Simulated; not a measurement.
# NiCe, PBE: a self-consistent calculation at fixed positions

Program: an electronic-structure code (development build), plane waves with its own PAW datasets. The cell is a known structure type with other elements put in, at an estimated volume. It was generated, and needn't be a real material.

## Input

Lengths are in Å, energies in eV and positions fractional. Keys for the starting density, mixing and convergence are left out.

```yaml
crystal:
  lattice:
    - [3.599563, 0.0, 0.0]
    - [0.0, 3.599563, 0.0]
    - [0.0, 0.0, 3.599563]
  atoms:
    - { symbol: Ni, position: [0.5, 0.5, 0.5] }
    - { symbol: Ce, position: [0.0, 0.0, 0.0] }
kpoints:
  mp_grid: { grid: [5, 5, 5], shift: [0.0, 0.0, 0.0] }
magnetization:
  spin_polarized: false
scf:
  occupations: { method: fermi_dirac, width: 0.0883 }
  lower_state_search: "off"
hamiltonian:
  pseudopotentials: { kind: paw }
  xc: pbe
basis:
  ecutwfc: 420
```

## Result

- Free energy: -12415.6139 eV per cell, -6207.8070 eV per atom (its zero depends on the PAW datasets)
- Energy extrapolated to zero smearing: -12415.5292 eV per cell
- Valence electrons: 30
- k-points at the start of the run: 10
- Spin: not polarised

Electrons near each atom are the smooth valence density's integral over a sphere (radii in Å: Ni 1.38, Ce 1.40). The spheres may overlap, only waves up to 11 Å⁻¹ are summed, and the values aren't ionic charges.

| Atom | Electrons |
|---|---|
| Ni 1 | 17.33 |
| Ce 2 | 9.38 |

Long-wave Fourier components of the smooth valence density, as the integral over the cell of the density times exp(-iG·r), in electrons:

| h k l | d, Å | Re | Im |
|---|---|---|---|
| 0 0 1 | 3.600 | -8.82 | 0.00 |
| 0 1 0 | 3.600 | -8.82 | 0.00 |
| 1 0 0 | 3.600 | -8.82 | 0.00 |
| 0 1 1 | 2.545 | 15.7 | 0.00 |
| 0 1 -1 | 2.545 | 15.7 | 0.00 |
| 1 0 1 | 2.545 | 15.7 | 0.00 |
| 1 0 -1 | 2.545 | 15.7 | 0.00 |
| 1 1 0 | 2.545 | 15.7 | 0.00 |
| 1 -1 0 | 2.545 | 15.7 | 0.00 |
| 1 1 1 | 2.078 | -8.86 | 0.00 |
| 1 1 -1 | 2.078 | -8.86 | 0.00 |
| 1 -1 1 | 2.078 | -8.86 | 0.00 |
| 1 -1 -1 | 2.078 | -8.86 | 0.00 |
| 0 0 2 | 1.800 | 10.3 | 0.00 |

This state isn't known to be the ground state. Spin polarisation was switched off, and a magnetic state may lie much lower.
